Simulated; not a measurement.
# Se4I4As4, PBE: a self-consistent calculation at fixed positions

Program: an electronic-structure code (development build), plane waves with its own PAW datasets. The cell is a slab in vacuum. It was generated, and needn't be a real material.

## Input

Lengths are in Å, energies in eV and positions fractional. Keys for the starting density, mixing and convergence are left out.

```yaml
crystal:
  lattice:
    - [9.607685, 0.0, 0.0]
    - [0.01757, -4.181625, 0.0]
    - [0.0, 0.0, 26.8581776]
  atoms:
    - { symbol: Se, position: [0.162935, 0.018211, 0.40653465] }
    - { symbol: Se, position: [0.296024, 0.489114, 0.50384707] }
    - { symbol: Se, position: [0.805465, 0.968141, 0.34081458] }
    - { symbol: Se, position: [0.631952, 0.373257, 0.57724157] }
    - { symbol: I, position: [0.877877, 0.410053, 0.46368774] }
    - { symbol: I, position: [0.557269, 0.909198, 0.44618465] }
    - { symbol: I, position: [0.028937, 0.397975, 0.62160936] }
    - { symbol: I, position: [0.365259, 0.908696, 0.63848125] }
    - { symbol: As, position: [0.104926, 0.062513, 0.49211565] }
    - { symbol: As, position: [0.329359, 0.654653, 0.42915637] }
    - { symbol: As, position: [0.814946, 0.701644, 0.58797336] }
    - { symbol: As, position: [0.578678, 0.210266, 0.65918542] }
kpoints:
  mp_grid: { grid: [2, 4, 1], shift: [0.0, 0.0, 0.0] }
magnetization:
  spin_polarized: false
scf:
  occupations: { method: fermi_dirac }
hamiltonian:
  pseudopotentials: { kind: paw }
  xc: pbe
basis:
  ecutwfc: 420
```

## Result

- Free energy: -71348.7669 eV per cell, -5945.7306 eV per atom (its zero depends on the PAW datasets)
- Energy extrapolated to zero smearing: -71348.6086 eV per cell
- Valence electrons: 192
- k-points at the start of the run: 6
- Spin: not polarised

Electrons near each atom are the smooth valence density's integral over a sphere (radii in Å: Se 1.40, I 1.40, As 1.40). The spheres may overlap, only waves up to 11 Å⁻¹ are summed, and the values aren't ionic charges.

| Atom | Electrons |
|---|---|
| Se 1 | 15.09 |
| Se 2 | 15.18 |
| Se 3 | 14.50 |
| Se 4 | 15.11 |
| I 5 | 15.00 |
| I 6 | 15.09 |
| I 7 | 15.08 |
| I 8 | 15.09 |
| As 9 | 13.82 |
| As 10 | 14.43 |
| As 11 | 13.92 |
| As 12 | 13.89 |

Long-wave Fourier components of the smooth valence density, as the integral over the cell of the density times exp(-iG·r), in electrons:

| h k l | d, Å | Re | Im |
|---|---|---|---|
| 0 0 1 | 26.858 | -156 | 13.9 |
| 0 0 2 | 13.429 | 73.6 | -13.7 |
| 1 0 0 | 9.608 | -2.23 | -1.45 |
| 1 0 1 | 9.046 | -3.48 | -7.12 |
| 1 0 -1 | 9.046 | 2.09 | 20.3 |
| 0 0 3 | 8.953 | 2.56 | -4.10 |
| 1 0 2 | 7.814 | 18.9 | -3.12 |
| 1 0 -2 | 7.814 | -6.39 | -29.5 |
| 0 0 4 | 6.715 | -33.8 | 29.9 |
| 1 0 3 | 6.550 | -35.6 | 21.3 |
| 1 0 -3 | 6.550 | 18.8 | 18.8 |
| 1 0 4 | 5.504 | 40.3 | -29.4 |
| 1 0 -4 | 5.504 | -29.9 | 1.09 |
| 0 0 5 | 5.372 | 21.8 | -48.5 |

This state isn't known to be the ground state.
